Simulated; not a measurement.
# Te2Cl2S6Cu6, r2SCAN: a self-consistent calculation at fixed positions

Program: an electronic-structure code (development build), plane waves with its own PAW datasets. The cell is a slab in vacuum. It was generated, and needn't be a real material.

## Input

Lengths are in Å, energies in eV and positions fractional. Keys for the starting density, mixing and convergence are left out.

```yaml
crystal:
  lattice:
    - [5.401966, 0.0, 0.0]
    - [0.714995, 5.307956, 0.0]
    - [0.0, 0.0, 26.94450605]
  atoms:
    - { symbol: Te, position: [0.298338, 0.325095, 0.4182431] }
    - { symbol: Te, position: [0.364429, 0.477868, 0.61700981] }
    - { symbol: Cl, position: [0.641991, 0.688734, 0.4801245] }
    - { symbol: Cl, position: [0.715667, 0.798007, 0.6845368] }
    - { symbol: S, position: [0.010888, 0.506414, 0.35741867] }
    - { symbol: S, position: [0.089848, 0.643307, 0.56176925] }
    - { symbol: S, position: [0.029242, 0.077666, 0.46114511] }
    - { symbol: S, position: [0.112494, 0.218837, 0.65720803] }
    - { symbol: S, position: [0.499994, 0.009203, 0.36124528] }
    - { symbol: S, position: [0.575993, 0.160828, 0.55917245] }
    - { symbol: Cu, position: [0.792743, 0.189465, 0.32152239] }
    - { symbol: Cu, position: [0.845072, 0.314819, 0.51945848] }
    - { symbol: Cu, position: [0.807129, 0.829915, 0.40447103] }
    - { symbol: Cu, position: [0.882139, 0.967308, 0.60711304] }
    - { symbol: Cu, position: [0.219007, 0.765548, 0.3154632] }
    - { symbol: Cu, position: [0.298384, 0.924304, 0.52674062] }
kpoints:
  mp_grid: { grid: [4, 4, 1], shift: [0.5, 0.5, 0.0] }
magnetization:
  spin_polarized: false
scf:
  occupations: { method: fermi_dirac }
  lower_state_search: "off"
hamiltonian:
  pseudopotentials: { kind: paw }
  xc: r2scan
efield:
  axis: 3
  dipole_correction: true
  amplitude: -0.16
basis:
  ecutwfc: 500
```

## Result

- Free energy: -61378.7602 eV per cell, -3836.1725 eV per atom (its zero depends on the PAW datasets)
- Energy extrapolated to zero smearing: -61378.6267 eV per cell
- Valence electrons: 196
- k-points at the start of the run: 8
- Spin: not polarised

Electrons near each atom are the smooth valence density's integral over a sphere (radii in Å: Te 1.40, Cl 1.28, S 1.32, Cu 1.40). The spheres may overlap, only waves up to 11 Å⁻¹ are summed, and the values aren't ionic charges.

| Atom | Electrons |
|---|---|
| Te 1 | 14.12 |
| Te 2 | 14.21 |
| Cl 3 | 6.31 |
| Cl 4 | 6.12 |
| S 5 | 5.49 |
| S 6 | 5.65 |
| S 7 | 5.48 |
| S 8 | 5.24 |
| S 9 | 5.52 |
| S 10 | 5.66 |
| Cu 11 | 18.31 |
| Cu 12 | 18.90 |
| Cu 13 | 18.74 |
| Cu 14 | 18.61 |
| Cu 15 | 18.29 |
| Cu 16 | 18.74 |

Long-wave Fourier components of the smooth valence density, as its integral over the cell times exp(-iG·r), in electrons:

| h k l | d, Å | Re | Im |
|---|---|---|---|
| 0 0 1 | 26.945 | -146 | -20.6 |
| 0 0 2 | 13.472 | 42.7 | 12.2 |
| 0 0 3 | 8.982 | 29.0 | 18.7 |
| 0 0 4 | 6.736 | -29.6 | -37.9 |
| 0 0 5 | 5.389 | -4.99 | 24.7 |
| 1 0 0 | 5.354 | 21.9 | 8.68 |
| 0 1 0 | 5.308 | 27.2 | 2.13 |
| 1 0 1 | 5.251 | -14.6 | -11.5 |
| 1 0 -1 | 5.251 | -15.5 | -1.36 |
| 0 1 1 | 5.208 | -17.2 | -2.25 |
| 0 1 -1 | 5.208 | -22.6 | 5.67 |
| 1 0 2 | 4.975 | -3.59 | 3.94 |
| 1 0 -2 | 4.975 | 5.82 | -1.31 |
| 0 1 2 | 4.939 | 0.71 | -6.96 |

This state isn't known to be the ground state.
